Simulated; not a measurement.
# Au2Bi4, r2SCAN: a self-consistent calculation at fixed positions

Program: an electronic-structure code (development build), plane waves with its own PAW datasets. The cell is a known structure type with other elements put in, then strained and with its atoms displaced. It was generated, and needn't be a real material.

## Input

Lengths are in Å, energies in eV and positions fractional. Keys for the starting density, mixing and convergence are left out.

```yaml
crystal:
  lattice:
    - [-0.012683, -0.039795, 5.753359]
    - [3.771765, -3.773441, 2.894237]
    - [3.746664, 3.735657, -2.910663]
  atoms:
    - { symbol: Au, position: [0.235163, 0.042427, 0.002741] }
    - { symbol: Au, position: [0.805415, 0.99056, 0.04421] }
    - { symbol: Bi, position: [0.634258, 0.508944, 0.819301] }
    - { symbol: Bi, position: [0.183136, 0.165686, 0.498917] }
    - { symbol: Bi, position: [0.341836, 0.510174, 0.211689] }
    - { symbol: Bi, position: [0.812159, 0.821939, 0.503011] }
kpoints:
  mp_grid: { grid: [4, 4, 4], shift: [0.0, 0.5, 0.0] }
magnetization:
  spin_polarized: false
scf:
  occupations: { method: fermi_dirac, width: 0.0242 }
  lower_state_search: "off"
hamiltonian:
  pseudopotentials: { kind: paw }
  xc: r2scan
basis:
  ecutwfc: 500
```

## Result

- Free energy: -75970.3039 eV per cell, -12661.7173 eV per atom (its zero depends on the PAW datasets)
- Energy extrapolated to zero smearing: -75970.3014 eV per cell
- Valence electrons: 98
- k-points at the start of the run: 32
- Spin: not polarised

Electrons near each atom are the smooth valence density's integral over a sphere (radii in Å: Au 1.40, Bi 1.40). The spheres may overlap, only waves up to 11 Å⁻¹ are summed, and the values aren't ionic charges.

| Atom | Electrons |
|---|---|
| Au 1 | 17.82 |
| Au 2 | 17.83 |
| Bi 3 | 12.73 |
| Bi 4 | 12.75 |
| Bi 5 | 12.74 |
| Bi 6 | 12.73 |

Long-wave Fourier components of the smooth valence density, as its integral over the cell times exp(-iG·r), in electrons:

| h k l | d, Å | Re | Im |
|---|---|---|---|
| 0 1 0 | 5.325 | 19.2 | -1.44 |
| 0 0 1 | 5.272 | 15.7 | -5.30 |
| 1 1 -1 | 4.588 | -0.18 | -0.33 |
| 1 0 -1 | 4.579 | 6.24 | 1.94 |
| 1 1 0 | 4.559 | 1.40 | -0.94 |
| 1 0 0 | 4.527 | 1.99 | -1.72 |
| 0 1 1 | 3.759 | 11.2 | -6.20 |
| 0 1 -1 | 3.734 | 11.1 | 0.52 |
| 1 2 -1 | 2.913 | 17.8 | 2.88 |
| 1 2 0 | 2.912 | -26.5 | -0.15 |
| 1 -1 -1 | 2.906 | -17.6 | -0.95 |
| 1 0 -2 | 2.904 | 18.9 | 3.90 |
| 1 1 -2 | 2.901 | -28.8 | -4.00 |
| 1 -1 0 | 2.887 | 32.6 | 0.66 |

This state isn't known to be the ground state.
